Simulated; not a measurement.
# Te6Ga6, r2SCAN: a self-consistent calculation at fixed positions

Program: an electronic-structure code (development build), plane waves with its own PAW datasets. The cell is strained, with displaced atoms. It was generated, and needn't be a real material.

## Input

Lengths are in Å, energies in eV and positions fractional. Keys for the starting density, mixing and convergence are left out.

```yaml
crystal:
  lattice:
    - [-0.048864, 3.987739, -0.076462]
    - [8.570773, -2.098165, 0.003075]
    - [-2.520386, 0.221189, -10.176579]
  atoms:
    - { symbol: Te, position: [0.462638, 0.92571, 0.171485] }
    - { symbol: Te, position: [0.515588, 0.066259, 0.821172] }
    - { symbol: Te, position: [0.156082, 0.317907, 0.550819] }
    - { symbol: Te, position: [0.858105, 0.669511, 0.446192] }
    - { symbol: Ga, position: [0.766807, 0.517872, 0.190918] }
    - { symbol: Ga, position: [0.251957, 0.486636, 0.804813] }
    - { symbol: Ga, position: [0.411594, 0.880517, 0.421757] }
    - { symbol: Ga, position: [0.563187, 0.117019, 0.586749] }
    - { symbol: Te, position: [0.165744, 0.307648, 0.175646] }
    - { symbol: Te, position: [0.828839, 0.682203, 0.828726] }
    - { symbol: Ga, position: [0.884815, 0.732686, 0.079571] }
    - { symbol: Ga, position: [0.125098, 0.268999, 0.903134] }
kpoints:
  mp_grid: { grid: [5, 2, 2], shift: [0.0, 0.0, 0.5] }
magnetization:
  spin_polarized: false
scf:
  occupations: { method: fermi_dirac }
  lower_state_search: "off"
hamiltonian:
  pseudopotentials: { kind: paw }
  xc: r2scan
basis:
  ecutwfc: 500
```

## Result

- Free energy: -64715.0370 eV per cell, -5392.9198 eV per atom (its zero depends on the PAW datasets)
- Energy extrapolated to zero smearing: -64715.0365 eV per cell
- Valence electrons: 174
- k-points at the start of the run: 10
- Spin: not polarised

Electrons near each atom are the smooth valence density's integral over a sphere (radii in Å: Te 1.40, Ga 1.40). The spheres may overlap, only waves up to 11 Å⁻¹ are summed, and the values aren't ionic charges.

| Atom | Electrons |
|---|---|
| Te 1 | 14.20 |
| Te 2 | 14.22 |
| Te 3 | 14.15 |
| Te 4 | 14.17 |
| Ga 5 | 12.06 |
| Ga 6 | 12.18 |
| Ga 7 | 12.02 |
| Ga 8 | 12.09 |
| Te 9 | 14.15 |
| Te 10 | 14.27 |
| Ga 11 | 12.16 |
| Ga 12 | 12.07 |

Long-wave Fourier components of the smooth valence density, as the integral over the cell of the density times exp(-iG·r), in electrons:

| h k l | d, Å | Re | Im |
|---|---|---|---|
| 0 0 1 | 10.181 | 7.28 | 1.65 |
| 0 1 0 | 8.303 | -7.04 | 0.27 |
| 0 1 -1 | 7.338 | -25.7 | 1.29 |
| 0 1 1 | 5.800 | 10.6 | 2.10 |
| 0 0 2 | 5.091 | -5.13 | 0.03 |
| 0 1 -2 | 4.883 | 22.9 | 5.09 |
| 0 2 -1 | 4.207 | -28.2 | -0.65 |
| 0 2 0 | 4.152 | -13.8 | -1.76 |
| 0 1 2 | 3.945 | -7.48 | 0.63 |
| 1 -1 0 | 3.888 | -4.01 | -3.80 |
| 1 0 0 | 3.862 | -0.03 | -3.87 |
| 1 -1 1 | 3.749 | 4.45 | 1.79 |
| 0 2 -2 | 3.669 | -45.5 | 0.69 |
| 1 0 -1 | 3.633 | 4.03 | 4.31 |

This state isn't known to be the ground state.
